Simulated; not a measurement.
# Na2B2F8, PBE: a self-consistent calculation at fixed positions

Program: an electronic-structure code (development build), plane waves with its own PAW datasets. The cell is a slab in vacuum. It was generated, and needn't be a real material.

## Input

Lengths are in Å, energies in eV and positions fractional. Keys for the starting density, mixing and convergence are left out.

```yaml
crystal:
  lattice:
    - [6.892726, 0.0, 0.0]
    - [-0.019694, 4.743813, 0.0]
    - [0.0, 0.0, 13.792118]
  atoms:
    - { symbol: Na, position: [0.754141, 0.674912, 0.117043] }
    - { symbol: Na, position: [0.245188, 0.392565, 0.222625] }
    - { symbol: B, position: [0.743483, 0.217057, 0.286821] }
    - { symbol: B, position: [0.249023, 0.844974, 0.055605] }
    - { symbol: F, position: [0.909176, 0.357425, 0.245565] }
    - { symbol: F, position: [0.426023, 0.747129, 0.099417] }
    - { symbol: F, position: [0.072817, 0.716286, 0.099961] }
    - { symbol: F, position: [0.588824, 0.340819, 0.239772] }
    - { symbol: F, position: [0.745499, 0.202554, 0.046632] }
    - { symbol: F, position: [0.253682, 0.882443, 0.296469] }
    - { symbol: F, position: [0.243946, 0.152211, 0.065932] }
    - { symbol: F, position: [0.748801, 0.950344, 0.273473] }
kpoints:
  mp_grid: { grid: [3, 4, 1], shift: [0.5, 0.0, 0.0] }
magnetization:
  spin_polarized: false
scf:
  occupations: { method: fermi_dirac }
  lower_state_search: "off"
hamiltonian:
  pseudopotentials: { kind: paw }
  xc: pbe
basis:
  ecutwfc: 420
```

## Result

- Free energy: -9755.6834 eV per cell, -812.9736 eV per atom (its zero depends on the PAW datasets)
- Energy extrapolated to zero smearing: -9755.6388 eV per cell
- Valence electrons: 80
- k-points at the start of the run: 7
- Spin: not polarised

Electrons near each atom are the smooth valence density's integral over a sphere (radii in Å: Na 1.40, B 1.15, F 0.96). The spheres may overlap, only waves up to 11 Å⁻¹ are summed, and the values aren't ionic charges.

| Atom | Electrons |
|---|---|
| Na 1 | 8.25 |
| Na 2 | 8.20 |
| B 3 | 5.55 |
| B 4 | 4.09 |
| F 5 | 6.77 |
| F 6 | 6.75 |
| F 7 | 6.73 |
| F 8 | 6.81 |
| F 9 | 6.60 |
| F 10 | 6.60 |
| F 11 | 6.73 |
| F 12 | 6.87 |

Long-wave Fourier components of the smooth valence density, as its integral over the cell times exp(-iG·r), in electrons:

| h k l | d, Å | Re | Im |
|---|---|---|---|
| 0 0 1 | 13.792 | 31.9 | -58.5 |
| 0 0 2 | 6.896 | -18.3 | -28.4 |
| 1 0 0 | 6.893 | 0.23 | 1.16 |
| 1 0 1 | 6.166 | 1.67 | -0.69 |
| 1 0 -1 | 6.166 | -1.43 | -0.37 |
| 1 0 2 | 4.875 | -0.82 | -3.00 |
| 1 0 -2 | 4.875 | 0.87 | -2.75 |
| 0 1 0 | 4.744 | -0.28 | -1.17 |
| 0 0 3 | 4.597 | 2.10 | -0.30 |
| 0 1 1 | 4.486 | -3.17 | 5.85 |
| 0 1 -1 | 4.486 | 0.48 | -0.04 |
| 1 -1 0 | 3.915 | -7.41 | -2.08 |
| 0 1 2 | 3.908 | 13.3 | 14.3 |
| 0 1 -2 | 3.908 | -0.37 | -0.46 |

This state isn't known to be the ground state.
